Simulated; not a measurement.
# BeTe, a composed functional: a self-consistent calculation at fixed positions

Program: an electronic-structure code (development build), plane waves with its own PAW datasets. The cell is a known structure type with other elements put in, at an estimated volume, with no exact symmetry. It was generated, and needn't be a real material.

## Input

Lengths are in Å, energies in eV and positions fractional. Keys for the starting density, mixing and convergence are left out.

```yaml
crystal:
  lattice:
    - [-0.01414607, 2.80231328, 2.73026105]
    - [2.74017914, 0.01272329, 2.70339069]
    - [2.7146246, 2.74988937, 0.03827784]
  atoms:
    - { symbol: Be, position: [0.00413, 0.00409, 0.015631] }
    - { symbol: Te, position: [0.245828, 0.256411, 0.250563] }
kpoints:
  mp_grid: { grid: [6, 6, 6], shift: [0.0, 0.0, 0.5] }
magnetization:
  spin_polarized: false
scf:
  occupations: { method: methfessel_paxton, width: 0.0706 }
  lower_state_search: "off"
hamiltonian:
  pseudopotentials: { kind: paw }
  xc: { exchange: { b88: 0.27, rpbe: 0.73 }, correlation: pbe }
basis:
  ecutwfc: 420
```

## Result

- Free energy: -7086.3037 eV per cell, -3543.1519 eV per atom (its zero depends on the PAW datasets)
- Energy extrapolated to zero smearing: -7086.3037 eV per cell
- Valence electrons: 18
- k-points at the start of the run: 108
- Spin: not polarised

Electrons near each atom are the smooth valence density's integral over a sphere (radii in Å: Be 1.31, Te 1.40). The spheres may overlap, only waves up to 11 Å⁻¹ are summed, and the values aren't ionic charges.

| Atom | Electrons |
|---|---|
| Be 1 | 2.16 |
| Te 2 | 14.37 |

Long-wave Fourier components of the smooth valence density, as its integral over the cell times exp(-iG·r), in electrons:

| h k l | d, Å | Re | Im |
|---|---|---|---|
| 1 0 0 | 3.192 | 0.95 | -9.95 |
| 1 1 1 | 3.171 | 0.85 | 9.79 |
| 0 1 0 | 3.150 | 0.28 | -9.84 |
| 0 0 1 | 3.112 | 0.61 | -9.78 |
| 1 0 1 | 2.769 | -8.31 | -0.26 |
| 0 1 1 | 2.734 | -8.21 | 0.33 |
| 1 1 0 | 2.697 | -8.11 | 0.09 |
| 1 -1 0 | 1.960 | 5.82 | 0.38 |
| 2 1 1 | 1.956 | 5.80 | 0.03 |
| 1 1 2 | 1.932 | 5.69 | -0.12 |
| 1 2 1 | 1.924 | 5.64 | -0.33 |
| 1 0 -1 | 1.916 | 5.65 | 0.16 |
| 0 1 -1 | 1.909 | 5.60 | -0.21 |
| 2 0 1 | 1.681 | -0.34 | 4.57 |

This state isn't known to be the ground state.
